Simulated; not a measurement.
# PY, a composed functional: a self-consistent calculation at fixed positions

Program: an electronic-structure code (development build), plane waves with its own PAW datasets. The cell is strained, with displaced atoms. It was generated, and needn't be a real material.

## Input

Lengths are in Å, energies in eV and positions fractional. Keys for the starting density, mixing and convergence are left out.

```yaml
crystal:
  lattice:
    - [0.083916, 2.957244, 2.87852]
    - [2.830608, 0.110564, 2.851871]
    - [2.86777, 2.967757, 0.073403]
  atoms:
    - { symbol: P, position: [0.958105, 0.024439, 0.010201] }
    - { symbol: "Y", position: [0.493771, 0.472238, 0.568094] }
kpoints:
  mp_grid: { grid: [4, 4, 3], shift: [0, 0, 0] }
magnetization:
  spin_polarized: false
scf:
  occupations: { method: fermi_dirac }
hamiltonian:
  pseudopotentials: { kind: paw }
  xc:
    exchange: hjs_pbesol
    correlation: pbesol
    exx: { coeff: 0.263, omega: 0.24 }
basis:
  ecutwfc: 420
```

## Result

The hybrid ran on the mesh above. Its free energy and density were then corrected to a 6×6×6 mesh, by adding the change that a PBEsol run showed between the two meshes.

- Free energy: -4562.1792 eV per cell, -2281.0896 eV per atom (its zero depends on the PAW datasets)
- Valence electrons: 16
- k-points at the start of the run: 26
- Spin: not polarised

Electrons near each atom are the smooth valence density's integral over a sphere (radii in Å: P 1.39, Y 1.40). The spheres may overlap, only waves up to 11 Å⁻¹ are summed, and the values aren't ionic charges.

| Atom | Electrons |
|---|---|
| P 1 | 4.66 |
| Y 2 | 8.85 |

Long-wave Fourier components of the smooth valence density, as its integral over the cell times exp(-iG·r), in electrons:

| h k l | d, Å | Re | Im |
|---|---|---|---|
| 1 1 1 | 3.389 | -3.41 | 1.39 |
| 0 0 1 | 3.276 | -2.99 | 2.26 |
| 1 0 0 | 3.259 | -3.58 | 0.36 |
| 0 1 0 | 3.221 | -3.43 | -1.33 |
| 1 0 1 | 2.904 | 6.31 | -1.52 |
| 1 1 0 | 2.827 | 6.33 | 1.20 |
| 0 1 1 | 2.805 | 6.17 | -1.53 |
| 2 1 1 | 2.061 | 3.29 | -0.41 |
| 1 1 2 | 2.061 | 2.76 | -1.79 |
| 1 2 1 | 2.007 | 3.13 | -0.14 |
| 0 1 -1 | 1.992 | 2.58 | 1.56 |
| 1 -1 0 | 1.976 | 2.96 | -0.28 |
| 1 0 -1 | 1.976 | 2.69 | 1.32 |
| 2 1 2 | 1.782 | -1.88 | 1.26 |

This state isn't known to be the ground state.
